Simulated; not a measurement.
# Cd2Sb2Ca, a composed functional: a self-consistent calculation at fixed positions

Program: an electronic-structure code (development build), plane waves with its own PAW datasets. The cell is strained, with displaced atoms. It was generated, and needn't be a real material.

## Input

Lengths are in Å, energies in eV and positions fractional. Keys for the starting density, mixing and convergence are left out.

```yaml
crystal:
  lattice:
    - [2.319108, 4.030263, 0.014261]
    - [-2.34725, 4.04651, -0.005537]
    - [0.032353, 0.008231, 7.611246]
  atoms:
    - { symbol: Cd, position: [0.34334, 0.355164, 0.61937] }
    - { symbol: Cd, position: [0.692455, 0.65351, 0.364779] }
    - { symbol: Sb, position: [0.254645, 0.392584, 0.263027] }
    - { symbol: Sb, position: [0.650502, 0.667207, 0.771668] }
    - { symbol: Ca, position: [0.957077, 0.034975, 0.937569] }
kpoints:
  mp_grid: { grid: [5, 5, 3], shift: [0.0, 0.0, 0.5] }
magnetization:
  spin_polarized: false
scf:
  occupations: { method: fermi_dirac }
  lower_state_search: "off"
hamiltonian:
  pseudopotentials: { kind: paw }
  xc: { exchange: r2scan, correlation: pbe }
basis:
  ecutwfc: 500
```

## Result

- Free energy: -31356.5110 eV per cell, -6271.3022 eV per atom (its zero depends on the PAW datasets)
- Energy extrapolated to zero smearing: -31356.5093 eV per cell
- Valence electrons: 80
- k-points at the start of the run: 38
- Spin: not polarised

Electrons near each atom are the smooth valence density's integral over a sphere (radii in Å: Cd 1.40, Sb 1.40, Ca 1.40). The spheres may overlap, only waves up to 11 Å⁻¹ are summed, and the values aren't ionic charges.

| Atom | Electrons |
|---|---|
| Cd 1 | 18.74 |
| Cd 2 | 18.84 |
| Sb 3 | 13.34 |
| Sb 4 | 13.33 |
| Ca 5 | 8.40 |

Long-wave Fourier components of the smooth valence density, as its integral over the cell times exp(-iG·r), in electrons:

| h k l | d, Å | Re | Im |
|---|---|---|---|
| 0 0 1 | 7.611 | -17.0 | 1.95 |
| 0 1 0 | 4.053 | -26.1 | 1.72 |
| 1 1 0 | 4.038 | -18.3 | 1.03 |
| 1 0 0 | 4.028 | -14.5 | 1.33 |
| 0 0 2 | 3.805 | -17.0 | 9.25 |
| 0 1 -1 | 3.587 | 15.3 | -4.40 |
| 1 0 1 | 3.573 | 14.2 | -1.54 |
| 1 1 1 | 3.571 | 13.1 | 3.57 |
| 0 1 1 | 3.568 | 20.5 | 6.40 |
| 1 1 -1 | 3.564 | 16.4 | -11.4 |
| 1 0 -1 | 3.548 | 14.3 | 8.32 |
| 0 1 -2 | 2.783 | 35.1 | -6.73 |
| 1 0 2 | 2.778 | -15.3 | 5.23 |
| 1 1 2 | 2.773 | 35.7 | 1.99 |

This state isn't known to be the ground state.
